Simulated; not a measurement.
# K2BF6, r2SCAN: a self-consistent calculation at fixed positions

Program: an electronic-structure code (development build), plane waves with its own PAW datasets. The cell is a known structure type with other elements put in, at an estimated volume. It was generated, and needn't be a real material.

## Input

Lengths are in Å, energies in eV and positions fractional. Keys for the starting density, mixing and convergence are left out.

```yaml
crystal:
  lattice:
    - [0.0, 3.986364, 3.986364]
    - [3.986364, 0.0, 3.986364]
    - [3.986364, 3.986364, 0.0]
  atoms:
    - { symbol: K, position: [0.25, 0.25, 0.25] }
    - { symbol: K, position: [0.75, 0.75, 0.75] }
    - { symbol: B, position: [0.0, 0.0, 0.0] }
    - { symbol: F, position: [0.7934, 0.2066, 0.2066] }
    - { symbol: F, position: [0.2066, 0.7934, 0.2066] }
    - { symbol: F, position: [0.2066, 0.7934, 0.7934] }
    - { symbol: F, position: [0.7934, 0.2066, 0.7934] }
    - { symbol: F, position: [0.2066, 0.2066, 0.7934] }
    - { symbol: F, position: [0.7934, 0.7934, 0.2066] }
kpoints:
  mp_grid: { grid: [4, 4, 4], shift: [0.0, 0.0, 0.0] }
magnetization:
  spin_polarized: false
scf:
  occupations: { method: fermi_dirac }
  lower_state_search: "off"
hamiltonian:
  pseudopotentials: { kind: paw }
  xc: r2scan
basis:
  ecutwfc: 500
```

## Result

- Free energy: -8104.8139 eV per cell, -900.5349 eV per atom (its zero depends on the PAW datasets)
- Energy extrapolated to zero smearing: -8104.6847 eV per cell
- Valence electrons: 63
- k-points at the start of the run: 8
- Spin: not polarised

Electrons near each atom are the smooth valence density's integral over a sphere (radii in Å: K 1.40, B 1.15, F 0.96). The spheres may overlap, only waves up to 11 Å⁻¹ are summed, and the values aren't ionic charges.

| Atom | Electrons |
|---|---|
| K 1 | 7.82 |
| K 2 | 7.82 |
| B 3 | 3.66 |
| F 4 | 6.70 |
| F 5 | 6.70 |
| F 6 | 6.70 |
| F 7 | 6.70 |
| F 8 | 6.70 |
| F 9 | 6.70 |

Long-wave Fourier components of the smooth valence density, as its integral over the cell times exp(-iG·r), in electrons:

| h k l | d, Å | Re | Im |
|---|---|---|---|
| 0 0 1 | 4.603 | 12.0 | 0.00 |
| 0 1 0 | 4.603 | 12.0 | 0.00 |
| 1 0 0 | 4.603 | 12.0 | 0.00 |
| 1 1 1 | 4.603 | 12.0 | 0.00 |
| 0 1 1 | 3.986 | 3.12 | 0.00 |
| 1 0 1 | 3.986 | 3.12 | 0.00 |
| 1 1 0 | 3.986 | 3.12 | 0.00 |
| 0 1 -1 | 2.819 | 2.90 | 0.00 |
| 1 0 -1 | 2.819 | 2.90 | 0.00 |
| 1 1 2 | 2.819 | 2.90 | 0.00 |
| 1 2 1 | 2.819 | 2.90 | 0.00 |
| 1 -1 0 | 2.819 | 2.90 | 0.00 |
| 2 1 1 | 2.819 | 2.90 | 0.00 |
| 0 1 2 | 2.404 | -1.21 | 0.00 |

This state isn't known to be the ground state.
